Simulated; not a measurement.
# Na6O5Hg, a composed functional: a self-consistent calculation at fixed positions

Program: an electronic-structure code (development build), plane waves with its own PAW datasets. The cell is a known structure type with other elements put in, then strained and with its atoms displaced. It was generated, and needn't be a real material.

## Input

Lengths are in Å, energies in eV and positions fractional. Keys for the starting density, mixing and convergence are left out.

```yaml
crystal:
  lattice:
    - [0.019013, 0.057518, 5.631843]
    - [3.823045, -3.88773, 2.789163]
    - [3.752651, 3.83635, -2.762736]
  atoms:
    - { symbol: Na, position: [0.302784, 0.009215, 0.599997] }
    - { symbol: Na, position: [0.262084, 0.418503, 0.001053] }
    - { symbol: Na, position: [0.690271, 0.003098, 0.415295] }
    - { symbol: Na, position: [0.693485, 0.598593, 0.998024] }
    - { symbol: O, position: [0.025565, 0.26854, 0.274845] }
    - { symbol: O, position: [0.268384, 0.738095, 0.265449] }
    - { symbol: O, position: [0.985164, 0.735853, 0.726672] }
    - { symbol: O, position: [0.73049, 0.270672, 0.719734] }
    - { symbol: O, position: [0.433689, 0.992464, 0.98842] }
    - { symbol: Na, position: [0.761576, 0.497642, 0.500903] }
    - { symbol: Na, position: [0.253843, 0.490711, 0.492496] }
    - { symbol: Hg, position: [0.060228, 0.010046, 0.008374] }
kpoints:
  mp_grid: { grid: [4, 4, 4], shift: [0.5, 0.0, 0.0] }
magnetization:
  spin_polarized: false
scf:
  occupations: { method: fermi_dirac }
  lower_state_search: "off"
hamiltonian:
  pseudopotentials: { kind: paw }
  xc: { exchange: r2scan, correlation: pbe }
basis:
  ecutwfc: 500
```

## Result

- Free energy: -25599.9068 eV per cell, -2133.3256 eV per atom (its zero depends on the PAW datasets)
- Energy extrapolated to zero smearing: -25599.8517 eV per cell
- Valence electrons: 104
- k-points at the start of the run: 32
- Spin: not polarised

Electrons near each atom are the smooth valence density's integral over a sphere (radii in Å: Na 1.40, O 0.95, Hg 1.40). The spheres may overlap, only waves up to 11 Å⁻¹ are summed, and the values aren't ionic charges.

| Atom | Electrons |
|---|---|
| Na 1 | 8.52 |
| Na 2 | 8.44 |
| Na 3 | 8.50 |
| Na 4 | 8.45 |
| O 5 | 5.69 |
| O 6 | 5.63 |
| O 7 | 5.62 |
| O 8 | 5.63 |
| O 9 | 5.68 |
| Na 10 | 8.57 |
| Na 11 | 8.59 |
| Hg 12 | 18.87 |

Long-wave Fourier components of the smooth valence density, as its integral over the cell times exp(-iG·r), in electrons:

| h k l | d, Å | Re | Im |
|---|---|---|---|
| 0 1 0 | 5.464 | 7.01 | -1.20 |
| 0 0 1 | 5.391 | 6.04 | -0.12 |
| 1 0 0 | 4.607 | 11.1 | -9.04 |
| 1 1 0 | 4.535 | 6.35 | -9.69 |
| 1 1 -1 | 4.518 | 10.8 | -9.01 |
| 1 0 -1 | 4.504 | 14.0 | -8.01 |
| 0 1 -1 | 3.890 | 10.3 | 1.18 |
| 0 1 1 | 3.788 | 10.2 | 1.82 |
| 1 -1 0 | 2.980 | 3.36 | -4.15 |
| 1 0 1 | 2.965 | 2.74 | -8.27 |
| 1 2 -1 | 2.940 | 3.82 | -5.92 |
| 1 -1 -1 | 2.929 | 3.11 | -2.85 |
| 1 1 1 | 2.922 | 4.16 | -8.67 |
| 1 2 0 | 2.922 | 3.57 | -6.83 |

This state isn't known to be the ground state.
